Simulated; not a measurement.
# Bi4Se3, r2SCAN: a self-consistent calculation at fixed positions

Program: an electronic-structure code (development build), plane waves with its own PAW datasets. The cell matches entry 9011943 of the Crystallography Open Database, at 1.041 times its volume per atom.

## Input

Lengths are in Å, energies in eV and positions fractional. Keys for the starting density, mixing and convergence are left out.

```yaml
crystal:
  lattice:
    - [2.16384811, 1.24929543, 13.51348989]
    - [-2.16384811, 1.24929543, 13.51348989]
    - [0.0, -2.49860099, 13.51348989]
  atoms:
    - { symbol: Bi, position: [0.1445, 0.1445, 0.1445] }
    - { symbol: Bi, position: [0.8555, 0.8555, 0.8555] }
    - { symbol: Bi, position: [0.287, 0.287, 0.287] }
    - { symbol: Bi, position: [0.713, 0.713, 0.713] }
    - { symbol: Se, position: [0.417, 0.417, 0.417] }
    - { symbol: Se, position: [0.583, 0.583, 0.583] }
    - { symbol: Se, position: [0.0, 0.0, 0.0] }
kpoints:
  mp_grid: { grid: [5, 5, 5], shift: [0.5, 0.5, 0.5] }
magnetization:
  spin_polarized: false
scf:
  occupations: { method: methfessel_paxton, width: 0.0381 }
  lower_state_search: "off"
hamiltonian:
  pseudopotentials: { kind: paw }
  xc: r2scan
basis:
  ecutwfc: 500
```

## Result

- Free energy: -66080.6559 eV per cell, -9440.0937 eV per atom (its zero depends on the PAW datasets)
- Energy extrapolated to zero smearing: -66080.6560 eV per cell
- Valence electrons: 108
- k-points at the start of the run: 19
- Spin: not polarised

Electrons near each atom are the smooth valence density's integral over a sphere (radii in Å: Bi 1.40, Se 1.40). The spheres may overlap, only waves up to 11 Å⁻¹ are summed, and the values aren't ionic charges.

| Atom | Electrons |
|---|---|
| Bi 1 | 12.80 |
| Bi 2 | 12.80 |
| Bi 3 | 12.59 |
| Bi 4 | 12.59 |
| Se 5 | 14.91 |
| Se 6 | 14.91 |
| Se 7 | 14.96 |

Long-wave Fourier components of the smooth valence density, as its integral over the cell times exp(-iG·r), in electrons:

| h k l | d, Å | Re | Im |
|---|---|---|---|
| 1 1 1 | 13.514 | 7.53 | 0.00 |
| 2 2 2 | 6.757 | -1.72 | 0.00 |
| 3 3 3 | 4.505 | -11.8 | 0.00 |
| 1 0 0 | 3.732 | -1.54 | 0.00 |
| 0 1 0 | 3.732 | -1.54 | 0.00 |
| 0 0 1 | 3.732 | -1.54 | 0.00 |
| 1 0 1 | 3.685 | 3.04 | 0.00 |
| 0 1 1 | 3.685 | 3.04 | 0.00 |
| 1 1 0 | 3.685 | 3.04 | 0.00 |
| 2 1 1 | 3.515 | -5.20 | 0.00 |
| 1 2 1 | 3.515 | -5.20 | 0.00 |
| 1 1 2 | 3.515 | -5.20 | 0.00 |
| 2 1 2 | 3.402 | 12.7 | 0.00 |
| 1 2 2 | 3.402 | 12.7 | 0.00 |

This state isn't known to be the ground state.
